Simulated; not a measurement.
# RhF3, r2SCAN: a self-consistent calculation at fixed positions

Program: an electronic-structure code (development build), plane waves with its own PAW datasets. The system is an isolated atom, molecule or cluster in a periodic box.

## Input

Lengths are in Å, energies in eV and positions fractional. Keys for the starting density, mixing and convergence are left out.

```yaml
crystal:
  lattice:
    - [8.372098, 0.0, 0.0]
    - [0.0, 9.741625, 0.0]
    - [0.0, 0.0, 9.919594]
  atoms:
    - { symbol: Rh, position: [0.420868784, 0.51423951, 0.468556824] }
    - { symbol: F, position: [0.486682708, 0.459462605, 0.644788406] }
    - { symbol: F, position: [0.447247562, 0.361700936, 0.355211594] }
    - { symbol: F, position: [0.579131216, 0.638299064, 0.410707793] }
kpoints:
  mp_grid: { grid: [1, 1, 1], shift: [0.0, 0.0, 0.0] }
magnetization:
  spin_polarized: false
scf:
  occupations: { method: fermi_dirac }
  lower_state_search: "off"
hamiltonian:
  pseudopotentials: { kind: paw }
  xc: r2scan
total_charge: -1
basis:
  ecutwfc: 500
```

## Result

- Free energy: -8842.6611 eV per cell, -2210.6653 eV per atom (its zero depends on the PAW datasets)
- Energy extrapolated to zero smearing: -8842.5507 eV per cell
- Valence electrons: 39
- k-points at the start of the run: 1
- Spin: not polarised

Electrons near each atom are the smooth valence density's integral over a sphere (radii in Å: Rh 1.40, F 0.96). The spheres may overlap, only waves up to 11 Å⁻¹ are summed, and the values aren't ionic charges.

| Atom | Electrons |
|---|---|
| Rh 1 | 16.51 |
| F 2 | 6.71 |
| F 3 | 6.72 |
| F 4 | 6.72 |

Long-wave Fourier components of the smooth valence density, as its integral over the cell times exp(-iG·r), in electrons:

| h k l | d, Å | Re | Im |
|---|---|---|---|
| 0 0 1 | 9.920 | -30.5 | -6.96 |
| 0 1 0 | 9.742 | -32.1 | -0.35 |
| 1 0 0 | 8.372 | -33.7 | -7.02 |
| 0 1 1 | 6.950 | 25.8 | 2.01 |
| 0 1 -1 | 6.950 | 25.2 | -5.11 |
| 1 0 1 | 6.398 | 25.2 | 11.5 |
| 1 0 -1 | 6.398 | 27.1 | 0.46 |
| 1 1 0 | 6.349 | 24.0 | 7.94 |
| 1 -1 0 | 6.349 | 31.4 | 6.06 |
| 1 1 1 | 5.348 | -18.5 | -5.39 |
| 1 1 -1 | 5.348 | -20.1 | -5.08 |
| 1 -1 1 | 5.348 | -23.3 | -12.0 |
| 1 -1 -1 | 5.348 | -25.4 | -2.07 |
| 0 0 2 | 4.960 | 12.4 | 11.4 |

This state isn't known to be the ground state.
